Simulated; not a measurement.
# IrLa2In8, LDA: a self-consistent calculation at fixed positions

Program: an electronic-structure code (development build), plane waves with its own PAW datasets. The cell is a slab in vacuum. It was generated, and needn't be a real material.

## Input

Lengths are in Å, energies in eV and positions fractional. Keys for the starting density, mixing and convergence are left out.

```yaml
crystal:
  lattice:
    - [4.832221, 0.0, 0.0]
    - [-0.047792, 4.826752, 0.0]
    - [0.0, 0.0, 26.76406318]
  atoms:
    - { symbol: Ir, position: [0.929973, 0.861673, 0.62964839] }
    - { symbol: La, position: [0.972405, 0.985648, 0.31848537] }
    - { symbol: La, position: [0.961233, 0.90473, 0.49222584] }
    - { symbol: In, position: [0.478944, 0.947539, 0.40580362] }
    - { symbol: In, position: [0.97771, 0.449424, 0.40471891] }
    - { symbol: In, position: [0.917739, 0.341565, 0.67950805] }
    - { symbol: In, position: [0.431527, 0.826375, 0.68240996] }
    - { symbol: In, position: [0.924525, 0.388074, 0.57665869] }
    - { symbol: In, position: [0.451676, 0.901325, 0.57286218] }
    - { symbol: In, position: [0.49456, 0.481827, 0.31759004] }
    - { symbol: In, position: [0.465218, 0.407759, 0.49178679] }
kpoints:
  mp_grid: { grid: [4, 4, 1], shift: [0.0, 0.5, 0.0] }
magnetization:
  spin_polarized: false
scf:
  occupations: { method: fermi_dirac }
  lower_state_search: "off"
hamiltonian:
  pseudopotentials: { kind: paw }
  xc: lda
efield:
  axis: 3
  dipole_correction: true
basis:
  ecutwfc: 420
```

## Result

- Free energy: -67474.6033 eV per cell, -6134.0548 eV per atom (its zero depends on the PAW datasets)
- Energy extrapolated to zero smearing: -67474.4893 eV per cell
- Valence electrons: 143
- k-points at the start of the run: 8
- Spin: not polarised

Electrons near each atom are the smooth valence density's integral over a sphere (radii in Å: Ir 1.40, La 1.40, In 1.40). The spheres may overlap, only waves up to 11 Å⁻¹ are summed, and the values aren't ionic charges.

| Atom | Electrons |
|---|---|
| Ir 1 | 15.94 |
| La 2 | 8.18 |
| La 3 | 8.26 |
| In 4 | 11.47 |
| In 5 | 11.48 |
| In 6 | 11.47 |
| In 7 | 11.41 |
| In 8 | 11.58 |
| In 9 | 11.53 |
| In 10 | 11.45 |
| In 11 | 11.47 |

Long-wave Fourier components of the smooth valence density, as its integral over the cell times exp(-iG·r), in electrons:

| h k l | d, Å | Re | Im |
|---|---|---|---|
| 0 0 1 | 26.764 | -100 | 10.1 |
| 0 0 2 | 13.382 | 14.8 | -12.9 |
| 0 0 3 | 8.921 | 36.1 | 6.89 |
| 0 0 4 | 6.691 | -25.5 | 2.33 |
| 0 0 5 | 5.353 | -6.33 | -6.40 |
| 1 0 0 | 4.832 | 4.93 | 8.73 |
| 0 1 0 | 4.827 | 2.56 | 8.35 |
| 1 0 1 | 4.755 | -8.32 | 6.12 |
| 1 0 -1 | 4.755 | 1.59 | -17.6 |
| 0 1 1 | 4.750 | -10.5 | 4.07 |
| 0 1 -1 | 4.750 | 6.03 | -14.1 |
| 1 0 2 | 4.545 | 5.35 | -15.6 |
| 1 0 -2 | 4.545 | -8.91 | 13.6 |
| 0 1 2 | 4.540 | 10.4 | -13.4 |

This state isn't known to be the ground state.
